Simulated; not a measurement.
# Co2Se8Lu4, a composed functional: a self-consistent calculation at fixed positions

Program: an electronic-structure code (development build), plane waves with its own PAW datasets. The cell is a known structure type with other elements put in, at an estimated volume. It was generated, and needn't be a real material.

## Input

Lengths are in Å, energies in eV and positions fractional. Keys for the starting density, mixing and convergence are left out.

```yaml
crystal:
  lattice:
    - [0.0, 5.588701, 5.588701]
    - [5.588701, 0.0, 5.588701]
    - [5.588701, 5.588701, 0.0]
  atoms:
    - { symbol: Co, position: [0.0, 0.0, 0.0] }
    - { symbol: Co, position: [0.25, 0.25, 0.25] }
    - { symbol: Se, position: [0.376, 0.376, 0.376] }
    - { symbol: Se, position: [0.378, 0.874, 0.874] }
    - { symbol: Se, position: [0.376, 0.376, 0.872] }
    - { symbol: Se, position: [0.874, 0.378, 0.874] }
    - { symbol: Se, position: [0.872, 0.376, 0.376] }
    - { symbol: Se, position: [0.874, 0.874, 0.874] }
    - { symbol: Se, position: [0.376, 0.872, 0.376] }
    - { symbol: Se, position: [0.874, 0.874, 0.378] }
    - { symbol: Lu, position: [0.625, 0.625, 0.625] }
    - { symbol: Lu, position: [0.125, 0.625, 0.625] }
    - { symbol: Lu, position: [0.625, 0.625, 0.125] }
    - { symbol: Lu, position: [0.625, 0.125, 0.625] }
kpoints:
  mp_grid: { grid: [3, 3, 3], shift: [0.0, 0.0, 0.0] }
magnetization:
  spin_polarized: false
scf:
  occupations: { method: fermi_dirac, width: 0.0728 }
  lower_state_search: "off"
hamiltonian:
  pseudopotentials: { kind: paw }
  xc: { exchange: rpbe, correlation: vwn5 }
total_charge: 1
basis:
  ecutwfc: 420
```

## Result

- Free energy: -113771.3852 eV per cell, -8126.5275 eV per atom (its zero depends on the PAW datasets)
- Energy extrapolated to zero smearing: -113771.2281 eV per cell
- Valence electrons: 261
- k-points at the start of the run: 4
- Spin: not polarised

Electrons near each atom are the smooth valence density's integral over a sphere (radii in Å: Co 1.39, Se 1.40, Lu 1.40). The spheres may overlap, only waves up to 11 Å⁻¹ are summed, and the values aren't ionic charges.

| Atom | Electrons |
|---|---|
| Co 1 | 16.29 |
| Co 2 | 16.29 |
| Se 3 | 15.13 |
| Se 4 | 15.13 |
| Se 5 | 15.13 |
| Se 6 | 15.13 |
| Se 7 | 15.13 |
| Se 8 | 15.13 |
| Se 9 | 15.13 |
| Se 10 | 15.13 |
| Lu 11 | 22.82 |
| Lu 12 | 22.82 |
| Lu 13 | 22.82 |
| Lu 14 | 22.82 |

Long-wave Fourier components of the smooth valence density, as its integral over the cell times exp(-iG·r), in electrons:

| h k l | d, Å | Re | Im |
|---|---|---|---|
| 0 0 1 | 6.453 | -16.9 | 16.9 |
| 0 1 0 | 6.453 | -16.9 | 16.9 |
| 1 0 0 | 6.453 | -16.9 | 16.9 |
| 1 1 1 | 6.453 | -16.9 | -16.9 |
| 0 1 -1 | 3.952 | 27.9 | 0.00 |
| 1 0 -1 | 3.952 | 27.9 | 0.00 |
| 1 1 2 | 3.952 | 27.9 | 0.00 |
| 1 2 1 | 3.952 | 27.9 | 0.00 |
| 1 -1 0 | 3.952 | 27.9 | 0.00 |
| 2 1 1 | 3.952 | 27.9 | 0.00 |
| 0 1 2 | 3.370 | 38.8 | 38.8 |
| 0 2 1 | 3.370 | 38.8 | 38.8 |
| 1 0 2 | 3.370 | 38.8 | 38.8 |
| 1 1 -1 | 3.370 | 38.8 | -38.8 |

This state isn't known to be the ground state.
